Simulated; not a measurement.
# Ta2O9SrBa3, PBE: a self-consistent calculation at fixed positions

Program: an electronic-structure code (development build), plane waves with its own PAW datasets. The cell is strained, with displaced atoms. It was generated, and needn't be a real material.

## Input

Lengths are in Å, energies in eV and positions fractional. Keys for the starting density, mixing and convergence are left out.

```yaml
crystal:
  lattice:
    - [3.075736, 5.100889, -0.105679]
    - [-2.897164, 4.997791, -0.028699]
    - [-0.096646, -0.097403, 7.561736]
  atoms:
    - { symbol: Ta, position: [0.338705, 0.32589, 0.171117] }
    - { symbol: Ta, position: [0.666898, 0.670403, 0.830716] }
    - { symbol: O, position: [0.176855, 0.652946, 0.336316] }
    - { symbol: O, position: [0.167853, 0.166474, 0.34173] }
    - { symbol: O, position: [0.669406, 0.173063, 0.33312] }
    - { symbol: O, position: [0.820226, 0.324272, 0.669313] }
    - { symbol: O, position: [0.338589, 0.850796, 0.667525] }
    - { symbol: O, position: [0.82717, 0.833217, 0.660808] }
    - { symbol: Sr, position: [0.008862, 0.000345, 0.503761] }
    - { symbol: Ba, position: [0.003652, 0.995748, 0.012754] }
    - { symbol: O, position: [0.505004, 0.486849, 0.992124] }
    - { symbol: O, position: [0.0157, 0.495357, 0.006721] }
    - { symbol: O, position: [0.490762, 0.008136, 0.001875] }
    - { symbol: Ba, position: [0.337032, 0.313469, 0.665328] }
    - { symbol: Ba, position: [0.665104, 0.670552, 0.336614] }
kpoints:
  mp_grid: { grid: [4, 4, 3], shift: [0.0, 0.0, 0.0] }
magnetization:
  spin_polarized: false
scf:
  occupations: { method: fermi_dirac, width: 0.0416 }
  lower_state_search: "off"
hamiltonian:
  pseudopotentials: { kind: paw }
  xc: pbe
basis:
  ecutwfc: 420
```

## Result

- Free energy: -46381.3675 eV per cell, -3092.0912 eV per atom (its zero depends on the PAW datasets)
- Energy extrapolated to zero smearing: -46381.3675 eV per cell
- Valence electrons: 120
- k-points at the start of the run: 26
- Spin: not polarised

Electrons near each atom are the smooth valence density's integral over a sphere (radii in Å: Ta 1.40, O 0.95, Sr 1.40, Ba 1.40). The spheres may overlap, only waves up to 11 Å⁻¹ are summed, and the values aren't ionic charges.

| Atom | Electrons |
|---|---|
| Ta 1 | 11.30 |
| Ta 2 | 11.11 |
| O 3 | 5.67 |
| O 4 | 5.69 |
| O 5 | 5.68 |
| O 6 | 5.66 |
| O 7 | 5.70 |
| O 8 | 5.66 |
| Sr 9 | 9.02 |
| Ba 10 | 7.36 |
| O 11 | 5.66 |
| O 12 | 5.68 |
| O 13 | 5.70 |
| Ba 14 | 7.37 |
| Ba 15 | 7.36 |

Long-wave Fourier components of the smooth valence density, as its integral over the cell times exp(-iG·r), in electrons:

| h k l | d, Å | Re | Im |
|---|---|---|---|
| 0 0 1 | 7.558 | 1.33 | -0.33 |
| 1 0 0 | 5.217 | -3.76 | -0.80 |
| 0 1 0 | 5.062 | -0.57 | -2.03 |
| 1 1 0 | 5.046 | -3.25 | -0.12 |
| 1 0 -1 | 4.365 | 3.08 | 0.62 |
| 1 1 -1 | 4.247 | -23.2 | 1.57 |
| 1 0 1 | 4.225 | -23.3 | -1.17 |
| 0 1 1 | 4.222 | -23.2 | 0.75 |
| 0 1 -1 | 4.189 | 1.77 | -1.28 |
| 1 1 1 | 4.148 | 3.33 | 0.65 |
| 0 0 2 | 3.779 | -1.89 | -0.68 |
| 1 0 -2 | 3.113 | 15.4 | -0.34 |
| 1 1 -2 | 3.062 | -1.39 | -0.31 |
| 0 1 2 | 3.040 | -1.54 | -2.33 |

This state isn't known to be the ground state.
